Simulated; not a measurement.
# Sn2PrNi2, r2SCAN: a self-consistent calculation at fixed positions

Program: an electronic-structure code (development build), plane waves with its own PAW datasets. The cell is strained, with displaced atoms. It was generated, and needn't be a real material.

## Input

Lengths are in Å, energies in eV and positions fractional. Keys for the starting density, mixing and convergence are left out.

```yaml
crystal:
  lattice:
    - [-0.006949, 4.457136, -0.055156]
    - [4.51716, -0.006949, -0.026027]
    - [2.28487, 2.28817, -5.107098]
  atoms:
    - { symbol: Sn, position: [0.361962, 0.382203, 0.242573] }
    - { symbol: Sn, position: [0.626903, 0.646656, 0.745178] }
    - { symbol: Pr, position: [0.971728, 0.965291, 0.010985] }
    - { symbol: Ni, position: [0.742402, 0.267153, 0.493945] }
    - { symbol: Ni, position: [0.246349, 0.742437, 0.520165] }
kpoints:
  mp_grid: { grid: [5, 5, 4], shift: [0.0, 0.5, 0.5] }
magnetization:
  spin_polarized: true
scf:
  occupations: { method: cold, width: 0.0966 }
hamiltonian:
  pseudopotentials: { kind: paw }
  xc: r2scan
basis:
  ecutwfc: 500
```

## Result

- Free energy: -30718.3503 eV per cell, -6143.6701 eV per atom (its zero depends on the PAW datasets)
- Energy extrapolated to zero smearing: -30718.3514 eV per cell
- Valence electrons: 77
- k-points at the start of the run: 50
- Spin: collinear
- Total spin moment of the cell: about 2.2 μB

Electrons near each atom are the smooth valence density's integral over a sphere (radii in Å: Sn 1.40, Pr 1.40, Ni 1.38). The spheres may overlap, only waves up to 11 Å⁻¹ are summed, and the values aren't ionic charges. The spin moments are the program's own, from other spheres that don't overlap.

| Atom | Electrons | Spin moment, μB |
|---|---|---|
| Sn 1 | 12.57 | -0.01 |
| Sn 2 | 12.61 | -0.01 |
| Pr 3 | 10.37 | 2.22 |
| Ni 4 | 17.64 | -0.08 |
| Ni 5 | 17.65 | -0.09 |

Long-wave Fourier components of the smooth valence density, as its integral over the cell times exp(-iG·r), in electrons:

| h k l | d, Å | Re | Im |
|---|---|---|---|
| 0 0 1 | 5.065 | -22.9 | 0.80 |
| 0 1 1 | 4.144 | -7.49 | 2.02 |
| 1 0 1 | 4.117 | -4.35 | -0.27 |
| 0 1 0 | 4.108 | -8.36 | 3.07 |
| 1 0 0 | 4.042 | -6.28 | 0.91 |
| 1 -1 0 | 3.178 | -4.90 | 0.07 |
| 1 1 1 | 3.167 | -5.36 | 2.76 |
| 1 0 2 | 2.724 | 10.0 | 1.54 |
| 0 1 2 | 2.720 | 16.9 | -0.02 |
| 1 1 2 | 2.717 | 32.0 | -0.90 |
| 1 -1 1 | 2.703 | 30.4 | 0.04 |
| 0 1 -1 | 2.689 | 19.4 | 0.01 |
| 1 -1 -1 | 2.680 | 30.4 | 2.96 |
| 1 0 -1 | 2.660 | 13.4 | 0.95 |

This state isn't known to be the ground state. An open f shell has many self-consistent states, and a run often ends in a higher one.
